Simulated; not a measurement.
# Os4Se8, PBE: a self-consistent calculation at fixed positions

Program: an electronic-structure code (development build), plane waves with its own PAW datasets. The cell is a slab in vacuum. It was generated, and needn't be a real material.

## Input

Lengths are in Å, energies in eV and positions fractional. Keys for the starting density, mixing and convergence are left out.

```yaml
crystal:
  lattice:
    - [5.719988, 0.0, 0.0]
    - [-0.197133, 5.714706, 0.0]
    - [0.0, 0.0, 14.676774]
  atoms:
    - { symbol: Os, position: [0.982482, 0.01755, 0.125745] }
    - { symbol: Os, position: [0.481861, 0.998901, 0.307422] }
    - { symbol: Os, position: [0.50196, 0.525803, 0.093419] }
    - { symbol: Os, position: [0.938527, 0.505526, 0.289035] }
    - { symbol: Se, position: [0.332503, 0.378458, 0.245564] }
    - { symbol: Se, position: [0.087168, 0.572022, 0.034439] }
    - { symbol: Se, position: [0.832969, 0.115824, 0.34728] }
    - { symbol: Se, position: [0.656599, 0.869455, 0.168017] }
    - { symbol: Se, position: [0.587815, 0.635251, 0.332963] }
    - { symbol: Se, position: [0.891132, 0.362411, 0.13719] }
    - { symbol: Se, position: [0.161047, 0.884909, 0.255934] }
    - { symbol: Se, position: [0.387639, 0.126383, 0.049686] }
kpoints:
  mp_grid: { grid: [3, 3, 1], shift: [0.5, 0.5, 0.0] }
magnetization:
  spin_polarized: false
scf:
  occupations: { method: fermi_dirac }
  lower_state_search: "off"
hamiltonian:
  pseudopotentials: { kind: paw }
  xc: pbe
basis:
  ecutwfc: 420
```

## Result

- Free energy: -89279.4687 eV per cell, -7439.9557 eV per atom (its zero depends on the PAW datasets)
- Energy extrapolated to zero smearing: -89279.3787 eV per cell
- Valence electrons: 192
- k-points at the start of the run: 5
- Spin: not polarised

Electrons near each atom are the smooth valence density's integral over a sphere (radii in Å: Os 1.40, Se 1.40). The spheres may overlap, only waves up to 11 Å⁻¹ are summed, and the values aren't ionic charges.

| Atom | Electrons |
|---|---|
| Os 1 | 15.70 |
| Os 2 | 15.86 |
| Os 3 | 14.95 |
| Os 4 | 15.22 |
| Se 5 | 15.30 |
| Se 6 | 15.15 |
| Se 7 | 15.50 |
| Se 8 | 15.83 |
| Se 9 | 15.69 |
| Se 10 | 16.11 |
| Se 11 | 15.98 |
| Se 12 | 15.05 |

Long-wave Fourier components of the smooth valence density, as the integral over the cell of the density times exp(-iG·r), in electrons:

| h k l | d, Å | Re | Im |
|---|---|---|---|
| 0 0 1 | 14.677 | 45.9 | -141 |
| 0 0 2 | 7.338 | -44.5 | -26.6 |
| 1 0 0 | 5.717 | -1.09 | 4.78 |
| 0 1 0 | 5.715 | -0.55 | -2.38 |
| 1 0 1 | 5.327 | 15.4 | -12.6 |
| 1 0 -1 | 5.327 | -3.31 | -16.0 |
| 0 1 1 | 5.325 | -8.40 | -9.56 |
| 0 1 -1 | 5.325 | -9.97 | -0.98 |
| 0 0 3 | 4.892 | 29.0 | -8.28 |
| 1 0 2 | 4.510 | -5.19 | -16.9 |
| 1 0 -2 | 4.510 | 8.10 | 0.83 |
| 0 1 2 | 4.509 | -15.0 | -2.49 |
| 0 1 -2 | 4.509 | -3.13 | -11.8 |
| 1 -1 0 | 4.113 | -2.84 | 8.75 |

This state isn't known to be the ground state.
